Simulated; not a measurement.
# Ti2O4, a composed functional: a self-consistent calculation at fixed positions

Program: an electronic-structure code (development build), plane waves with its own PAW datasets. The cell is a known structure type with other elements put in, at an estimated volume. It was generated, and needn't be a real material.

## Input

Lengths are in Å, energies in eV and positions fractional. Keys for the starting density, mixing and convergence are left out.

```yaml
crystal:
  lattice:
    - [4.258849, 0.0, 0.0]
    - [0.0, 4.258849, 0.0]
    - [0.0, 0.0, 2.864585]
  atoms:
    - { symbol: Ti, position: [0.0, 0.0, 0.0], spin: 1.0 }
    - { symbol: Ti, position: [0.5, 0.5, 0.5], spin: 1.0 }
    - { symbol: O, position: [0.307, 0.307, 0.0] }
    - { symbol: O, position: [0.193, 0.807, 0.5] }
    - { symbol: O, position: [0.693, 0.693, 0.0] }
    - { symbol: O, position: [0.807, 0.193, 0.5] }
kpoints:
  mp_grid: { grid: [3, 3, 4], shift: [0, 0, 0] }
magnetization:
  spin_polarized: true
scf:
  occupations: { method: gaussian, width: 0.1273 }
hamiltonian:
  pseudopotentials: { kind: paw }
  xc:
    exchange: pbe
    correlation: pbe
    exx: { coeff: 0.355, omega: 0.149 }
basis:
  ecutwfc: 420
```

## Result

The hybrid ran on the mesh above. Its free energy and density were then corrected to a 4×4×6 mesh, by adding the change that a PBE run showed between the two meshes.

- Free energy: -7274.0494 eV per cell, -1212.3416 eV per atom (its zero depends on the PAW datasets)
- Valence electrons: 48
- k-points at the start of the run: 9
- Spin: collinear, with every site's spin moment under 0.01 μB

Electrons near each atom are the smooth valence density's integral over a sphere (radii in Å: Ti 1.40, O 0.95). The spheres may overlap, only waves up to 11 Å⁻¹ are summed, and the values aren't ionic charges.

| Atom | Electrons |
|---|---|
| Ti 1 | 13.12 |
| Ti 2 | 13.12 |
| O 3 | 6.00 |
| O 4 | 6.00 |
| O 5 | 6.00 |
| O 6 | 6.00 |

Long-wave Fourier components of the smooth valence density, as its integral over the cell times exp(-iG·r), in electrons:

| h k l | d, Å | Re | Im |
|---|---|---|---|
| 1 1 0 | 3.011 | 16.4 | 0.00 |
| 1 -1 0 | 3.011 | 16.4 | 0.00 |
| 0 1 1 | 2.377 | 6.15 | 0.00 |
| 0 1 -1 | 2.377 | 6.15 | 0.00 |
| 1 0 1 | 2.377 | 6.15 | 0.00 |
| 1 0 -1 | 2.377 | 6.15 | 0.00 |
| 0 2 0 | 2.129 | 0.14 | 0.00 |
| 2 0 0 | 2.129 | 0.14 | 0.00 |
| 1 1 1 | 2.075 | -11.5 | 0.00 |
| 1 1 -1 | 2.075 | -11.5 | 0.00 |
| 1 -1 1 | 2.075 | 11.5 | 0.00 |
| 1 -1 -1 | 2.075 | 11.5 | 0.00 |
| 1 2 0 | 1.905 | 7.14 | 0.00 |
| 1 -2 0 | 1.905 | -7.14 | 0.00 |

This state isn't known to be the ground state.
